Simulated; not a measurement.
# Er2Cs2Se6Zn2, PBE: a self-consistent calculation at fixed positions

Program: an electronic-structure code (development build), plane waves with its own PAW datasets. The cell matches entry 4317674 of the Crystallography Open Database, at 0.987 times its volume per atom.

## Input

Lengths are in Å, energies in eV and positions fractional. Keys for the starting density, mixing and convergence are left out.

```yaml
crystal:
  lattice:
    - [4.098192, 0.0, 0.0]
    - [2.049096, -7.872638, 0.0]
    - [0.0, 0.0, -10.808849]
  atoms:
    - { symbol: Er, position: [0.0, 0.0, 0.0] }
    - { symbol: Er, position: [0.0, 0.0, 0.5] }
    - { symbol: Cs, position: [0.74114, 0.51772, 0.75] }
    - { symbol: Cs, position: [0.25886, 0.48228, 0.25] }
    - { symbol: Se, position: [0.38191, 0.23618, 0.94343] }
    - { symbol: Se, position: [0.61809, 0.76382, 0.44343] }
    - { symbol: Se, position: [0.61809, 0.76382, 0.05657] }
    - { symbol: Se, position: [0.38191, 0.23618, 0.55657] }
    - { symbol: Se, position: [0.05438, 0.89124, 0.75] }
    - { symbol: Se, position: [0.94562, 0.10876, 0.25] }
    - { symbol: Zn, position: [0.4595, 0.081, 0.75] }
    - { symbol: Zn, position: [0.5405, 0.919, 0.25] }
kpoints:
  mp_grid: { grid: [5, 3, 2], shift: [0.0, 0.0, 0.0] }
magnetization:
  spin_polarized: false
scf:
  occupations: { method: fermi_dirac }
  lower_state_search: "off"
hamiltonian:
  pseudopotentials: { kind: paw }
  xc: pbe
basis:
  ecutwfc: 420
```

## Result

- Free energy: -74981.8736 eV per cell, -6248.4895 eV per atom (its zero depends on the PAW datasets)
- Energy extrapolated to zero smearing: -74981.2863 eV per cell
- Valence electrons: 182
- k-points at the start of the run: 16
- Spin: not polarised

Electrons near each atom are the smooth valence density's integral over a sphere (radii in Å: Er 1.40, Cs 1.40, Se 1.40, Zn 1.40). The spheres may overlap, only waves up to 11 Å⁻¹ are summed, and the values aren't ionic charges.

| Atom | Electrons |
|---|---|
| Er 1 | 19.98 |
| Er 2 | 19.98 |
| Cs 3 | 6.67 |
| Cs 4 | 6.67 |
| Se 5 | 15.09 |
| Se 6 | 15.09 |
| Se 7 | 15.09 |
| Se 8 | 15.09 |
| Se 9 | 15.12 |
| Se 10 | 15.12 |
| Zn 11 | 11.38 |
| Zn 12 | 11.38 |

Long-wave Fourier components of the smooth valence density, as its integral over the cell times exp(-iG·r), in electrons:

| h k l | d, Å | Re | Im |
|---|---|---|---|
| 0 1 0 | 7.873 | 74.1 | 0.00 |
| 0 1 1 | 6.364 | 11.0 | 0.00 |
| 0 1 -1 | 6.364 | -11.0 | 0.00 |
| 0 0 2 | 5.404 | 19.0 | 0.00 |
| 0 1 2 | 4.456 | 11.2 | 0.00 |
| 0 1 -2 | 4.456 | 11.2 | 0.00 |
| 1 0 0 | 3.966 | 1.13 | 0.00 |
| 1 1 0 | 3.966 | 1.13 | 0.00 |
| 0 2 0 | 3.936 | 7.62 | 0.00 |
| 1 0 1 | 3.723 | 16.0 | 0.00 |
| 1 0 -1 | 3.723 | -16.0 | 0.00 |
| 1 1 1 | 3.723 | -16.0 | 0.00 |
| 1 1 -1 | 3.723 | 16.0 | 0.00 |
| 0 2 1 | 3.699 | -3.51 | 0.00 |

This state isn't known to be the ground state.
